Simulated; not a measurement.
# Ba2Mn2Sn2F2, r2SCAN +U: a self-consistent calculation at fixed positions

Program: an electronic-structure code (development build), plane waves with its own PAW datasets. The cell is a known structure type with other elements put in, at an estimated volume. It was generated, and needn't be a real material.

## Input

Lengths are in Å, energies in eV and positions fractional. Keys for the starting density, mixing and convergence are left out.

```yaml
crystal:
  lattice:
    - [4.33461576, 0.0, 0.0]
    - [0.0, 4.33461576, 0.0]
    - [0.0, 0.0, 9.85726898]
  atoms:
    - { symbol: Ba, position: [0.25, 0.25, 0.33343] }
    - { symbol: Ba, position: [0.75, 0.75, 0.66657] }
    - { symbol: Mn, position: [0.25, 0.75, 0.0] }
    - { symbol: Mn, position: [0.75, 0.25, 0.0] }
    - { symbol: Sn, position: [0.75, 0.75, 0.1444] }
    - { symbol: Sn, position: [0.25, 0.25, 0.8556] }
    - { symbol: F, position: [0.25, 0.75, 0.5] }
    - { symbol: F, position: [0.75, 0.25, 0.5] }
kpoints:
  mp_grid: { grid: [4, 4, 2], shift: [0.5, 0.5, 0.5] }
magnetization:
  spin_polarized: true
scf:
  occupations: { method: fermi_dirac }
hamiltonian:
  pseudopotentials: { kind: paw }
  xc: r2scan
  hubbard:
    projectors: all-electron-ortho-atomic
    sites: [{ species: Mn, l: d, u_eff: 5.89 }]
basis:
  ecutwfc: 500
```

## Result

- Free energy: -33438.3613 eV per cell, -4179.7952 eV per atom (its zero depends on the PAW datasets)
- Energy extrapolated to zero smearing: -33438.3411 eV per cell
- Valence electrons: 92
- k-points at the start of the run: 16 (the crystal's symmetry wasn't imposed)
- Spin: collinear
- Total spin moment of the cell: about 8.0 μB

Electrons near each atom are the smooth valence density's integral over a sphere (radii in Å: Ba 1.40, Mn 1.40, Sn 1.40, F 0.96). The spheres may overlap, only waves up to 11 Å⁻¹ are summed, and the values aren't ionic charges. The spin moments are the program's own, from other spheres that don't overlap.

| Atom | Electrons | Spin moment, μB |
|---|---|---|
| Ba 1 | 7.34 | -0.02 |
| Ba 2 | 7.34 | -0.02 |
| Mn 3 | 14.23 | 4.35 |
| Mn 4 | 14.23 | 4.35 |
| Sn 5 | 12.64 | -0.21 |
| Sn 6 | 12.64 | -0.21 |
| F 7 | 6.72 | -0.01 |
| F 8 | 6.72 | -0.01 |

Long-wave Fourier components of the smooth valence density, as its integral over the cell times exp(-iG·r), in electrons:

| h k l | d, Å | Re | Im |
|---|---|---|---|
| 0 0 1 | 9.857 | 22.4 | 0.00 |
| 0 0 2 | 4.929 | 26.7 | 0.00 |
| 0 1 1 | 3.968 | 7.03 | 0.00 |
| 0 1 -1 | 3.968 | -7.03 | 0.00 |
| 1 0 1 | 3.968 | 7.03 | 0.00 |
| 1 0 -1 | 3.968 | -7.03 | 0.00 |
| 0 0 3 | 3.286 | 1.72 | 0.00 |
| 0 1 2 | 3.255 | 23.9 | 0.00 |
| 0 1 -2 | 3.255 | -23.9 | 0.00 |
| 1 0 2 | 3.255 | 23.9 | 0.00 |
| 1 0 -2 | 3.255 | -23.9 | 0.00 |
| 1 1 0 | 3.065 | 8.25 | 0.00 |
| 1 -1 0 | 3.065 | -8.25 | 0.00 |
| 1 1 1 | 2.927 | 2.70 | 0.00 |

This state isn't known to be the ground state.
